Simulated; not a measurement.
# P6Sn2, a composed functional: a self-consistent calculation at fixed positions

Program: an electronic-structure code (development build), plane waves with its own PAW datasets. The cell matches entry 1527463 of the Crystallography Open Database, at 0.975 times its volume per atom.

## Input

Lengths are in Å, energies in eV and positions fractional. Keys for the starting density, mixing and convergence are left out.

```yaml
crystal:
  lattice:
    - [3.657964, 2.111927, 3.474454]
    - [-3.657964, 2.111927, 3.474454]
    - [0.0, -4.223854, 3.474454]
  atoms:
    - { symbol: P, position: [0.7967, 0.255, 0.7967] }
    - { symbol: P, position: [0.7967, 0.7967, 0.255] }
    - { symbol: P, position: [0.255, 0.7967, 0.7967] }
    - { symbol: P, position: [0.2033, 0.745, 0.2033] }
    - { symbol: P, position: [0.745, 0.2033, 0.2033] }
    - { symbol: P, position: [0.2033, 0.2033, 0.745] }
    - { symbol: Sn, position: [0.2576, 0.2576, 0.2576] }
    - { symbol: Sn, position: [0.7424, 0.7424, 0.7424] }
kpoints:
  mp_grid: { grid: [2, 2, 2], shift: [0, 0, 0] }
magnetization:
  spin_polarized: false
scf:
  occupations: { method: fermi_dirac }
hamiltonian:
  pseudopotentials: { kind: paw }
  xc: { exchange: pbesol, correlation: pbesol, exx: { coeff: 0.083 } }
total_charge: 2
basis:
  ecutwfc: 420
```

## Result

The hybrid ran on the mesh above. Its free energy and density were then corrected to a 4×4×4 mesh, by adding the change that a PBEsol run showed between the two meshes.

- Free energy: -16383.8037 eV per cell, -2047.9755 eV per atom (its zero depends on the PAW datasets)
- Valence electrons: 56
- k-points at the start of the run: 4
- Spin: not polarised

Electrons near each atom are the smooth valence density's integral over a sphere (radii in Å: P 1.39, Sn 1.40). The spheres may overlap, only waves up to 11 Å⁻¹ are summed, and the values aren't ionic charges.

| Atom | Electrons |
|---|---|
| P 1 | 4.53 |
| P 2 | 4.53 |
| P 3 | 4.53 |
| P 4 | 4.53 |
| P 5 | 4.53 |
| P 6 | 4.53 |
| Sn 7 | 12.06 |
| Sn 8 | 12.06 |

Long-wave Fourier components of the smooth valence density, as its integral over the cell times exp(-iG·r), in electrons:

| h k l | d, Å | Re | Im |
|---|---|---|---|
| 0 0 1 | 5.414 | 2.82 | 0.00 |
| 0 1 0 | 5.414 | 2.82 | 0.00 |
| 1 0 0 | 5.414 | 2.82 | 0.00 |
| 0 1 1 | 4.025 | -13.9 | 0.00 |
| 1 0 1 | 4.025 | -13.9 | 0.00 |
| 1 1 0 | 4.025 | -13.9 | 0.00 |
| 0 1 -1 | 3.658 | 14.3 | 0.00 |
| 1 -1 0 | 3.658 | 14.3 | 0.00 |
| 1 0 -1 | 3.658 | 14.3 | 0.00 |
| 1 1 1 | 3.474 | 10.4 | 0.00 |
| 1 -1 1 | 3.031 | -2.94 | 0.00 |
| 1 -1 -1 | 3.031 | -2.94 | 0.00 |
| 1 1 -1 | 3.031 | -2.94 | 0.00 |
| 0 0 2 | 2.707 | -21.8 | 0.00 |

This state isn't known to be the ground state.
